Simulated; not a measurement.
# WBa, r2SCAN: a self-consistent calculation at fixed positions

Program: an electronic-structure code (development build), plane waves with its own PAW datasets. The cell is a known structure type with other elements put in, at an estimated volume. It was generated, and needn't be a real material.

## Input

Lengths are in Å, energies in eV and positions fractional. Keys for the starting density, mixing and convergence are left out.

```yaml
crystal:
  lattice:
    - [1.94892875, 3.37564178, 0.0]
    - [-1.94892875, 3.37564178, 0.0]
    - [0.0, 0.0, 3.80469507]
  atoms:
    - { symbol: W, position: [0.0, 0.0, 0.0] }
    - { symbol: Ba, position: [0.66667, 0.66666, 0.5] }
kpoints:
  mp_grid: { grid: [5, 5, 5], shift: [0.0, 0.0, 0.5] }
magnetization:
  spin_polarized: false
scf:
  occupations: { method: gaussian, width: 0.0127 }
  lower_state_search: "off"
hamiltonian:
  pseudopotentials: { kind: paw }
  xc: r2scan
basis:
  ecutwfc: 500
```

## Result

- Free energy: -16355.6157 eV per cell, -8177.8079 eV per atom (its zero depends on the PAW datasets)
- Energy extrapolated to zero smearing: -16355.6154 eV per cell
- Valence electrons: 24
- k-points at the start of the run: 15
- Spin: not polarised

Electrons near each atom are the smooth valence density's integral over a sphere (radii in Å: W 1.40, Ba 1.40). The spheres may overlap, only waves up to 11 Å⁻¹ are summed, and the values aren't ionic charges.

| Atom | Electrons |
|---|---|
| W 1 | 12.35 |
| Ba 2 | 7.75 |

Long-wave Fourier components of the smooth valence density, as its integral over the cell times exp(-iG·r), in electrons:

| h k l | d, Å | Re | Im |
|---|---|---|---|
| 0 0 1 | 3.805 | 4.25 | 0.00 |
| 0 1 0 | 3.376 | 6.25 | 3.62 |
| 1 0 0 | 3.376 | 6.25 | 3.62 |
| 1 1 0 | 3.376 | 6.25 | -3.62 |
| 0 1 1 | 2.525 | 6.93 | -2.00 |
| 0 1 -1 | 2.525 | 6.93 | -2.00 |
| 1 0 1 | 2.525 | 6.93 | -2.00 |
| 1 0 -1 | 2.525 | 6.93 | -2.00 |
| 1 1 1 | 2.525 | 6.93 | 2.00 |
| 1 1 -1 | 2.525 | 6.93 | 2.00 |
| 1 2 0 | 1.949 | 4.55 | 0.00 |
| 1 -1 0 | 1.949 | 4.55 | 0.00 |
| 2 1 0 | 1.949 | 4.55 | 0.00 |
| 0 0 2 | 1.902 | 3.95 | 0.00 |

This state isn't known to be the ground state.
